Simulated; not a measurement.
# TiN3O6Rb, RPBE: a self-consistent calculation at fixed positions

Program: an electronic-structure code (development build), plane waves with its own PAW datasets. The cell is a known structure type with other elements put in, at an estimated volume. It was generated, and needn't be a real material.

## Input

Lengths are in Å, energies in eV and positions fractional. Keys for the starting density, mixing and convergence are left out.

```yaml
crystal:
  lattice:
    - [3.72053676, 2.14805004, 3.00266589]
    - [-3.72053676, 2.14805004, 3.00266589]
    - [0.0, -4.29611008, 3.00266589]
  atoms:
    - { symbol: Ti, position: [0.0123, 0.0122, 0.0123], spin: 1.0 }
    - { symbol: "N", position: [0.0294, 0.0757, 0.4633], spin: 0.0 }
    - { symbol: "N", position: [0.4633, 0.0294, 0.0757], spin: 0.0 }
    - { symbol: "N", position: [0.0757, 0.4633, 0.0294], spin: 0.0 }
    - { symbol: O, position: [0.8367, 0.0636, 0.5892], spin: 0.0 }
    - { symbol: O, position: [0.5892, 0.8367, 0.0636], spin: 0.0 }
    - { symbol: O, position: [0.0636, 0.5892, 0.8367], spin: 0.0 }
    - { symbol: O, position: [0.2325, 0.0682, 0.577], spin: 0.0 }
    - { symbol: O, position: [0.577, 0.2325, 0.0682], spin: 0.0 }
    - { symbol: O, position: [0.0682, 0.577, 0.2325], spin: 0.0 }
    - { symbol: Rb, position: [0.5476, 0.5475, 0.5476], spin: 0.0 }
kpoints:
  mp_grid: { grid: [4, 4, 4], shift: [0.0, 0.0, 0.0] }
magnetization:
  spin_polarized: true
scf:
  occupations: { method: gaussian, width: 0.119 }
hamiltonian:
  pseudopotentials: { kind: paw }
  xc: rpbe
basis:
  ecutwfc: 420
```

## Result

- Free energy: -10343.2144 eV per cell, -940.2922 eV per atom (its zero depends on the PAW datasets)
- Energy extrapolated to zero smearing: -10343.2008 eV per cell
- Valence electrons: 72
- k-points at the start of the run: 36
- Spin: collinear
- Total spin moment of the cell: about 2.0 μB

Electrons near each atom are the smooth valence density's integral over a sphere (radii in Å: Ti 1.40, N 1.02, O 0.95, Rb 1.40). The spheres may overlap, only waves up to 11 Å⁻¹ are summed, and the values aren't ionic charges. The spin moments are the program's own, from other spheres that don't overlap.

| Atom | Electrons | Spin moment, μB |
|---|---|---|
| Ti 1 | 10.55 | 1.17 |
| N 2 | 6.36 | 0.04 |
| N 3 | 6.36 | 0.04 |
| N 4 | 6.36 | 0.04 |
| O 5 | 6.08 | 0.01 |
| O 6 | 6.08 | 0.01 |
| O 7 | 6.08 | 0.01 |
| O 8 | 6.05 | 0.02 |
| O 9 | 6.05 | 0.02 |
| O 10 | 6.05 | 0.02 |
| Rb 11 | 7.48 | 0.00 |

Long-wave Fourier components of the smooth valence density, as its integral over the cell times exp(-iG·r), in electrons:

| h k l | d, Å | Re | Im |
|---|---|---|---|
| 0 0 1 | 5.241 | 11.1 | -2.26 |
| 0 1 0 | 5.241 | 11.1 | -2.26 |
| 1 0 0 | 5.241 | 11.1 | -2.26 |
| 0 1 -1 | 3.720 | 1.98 | 2.35 |
| 1 0 -1 | 3.720 | 1.98 | -2.34 |
| 1 -1 0 | 3.720 | 1.98 | 2.33 |
| 0 1 1 | 3.692 | 2.36 | 2.55 |
| 1 0 1 | 3.692 | 2.36 | 2.55 |
| 1 1 0 | 3.692 | 2.36 | 2.56 |
| 1 -1 1 | 3.034 | -11.7 | 4.63 |
| 1 -1 -1 | 3.034 | -11.7 | -4.63 |
| 1 1 -1 | 3.034 | -11.7 | 4.63 |
| 1 1 1 | 3.003 | -7.69 | 13.4 |
| 0 0 2 | 2.621 | 19.4 | -14.9 |

This state isn't known to be the ground state.
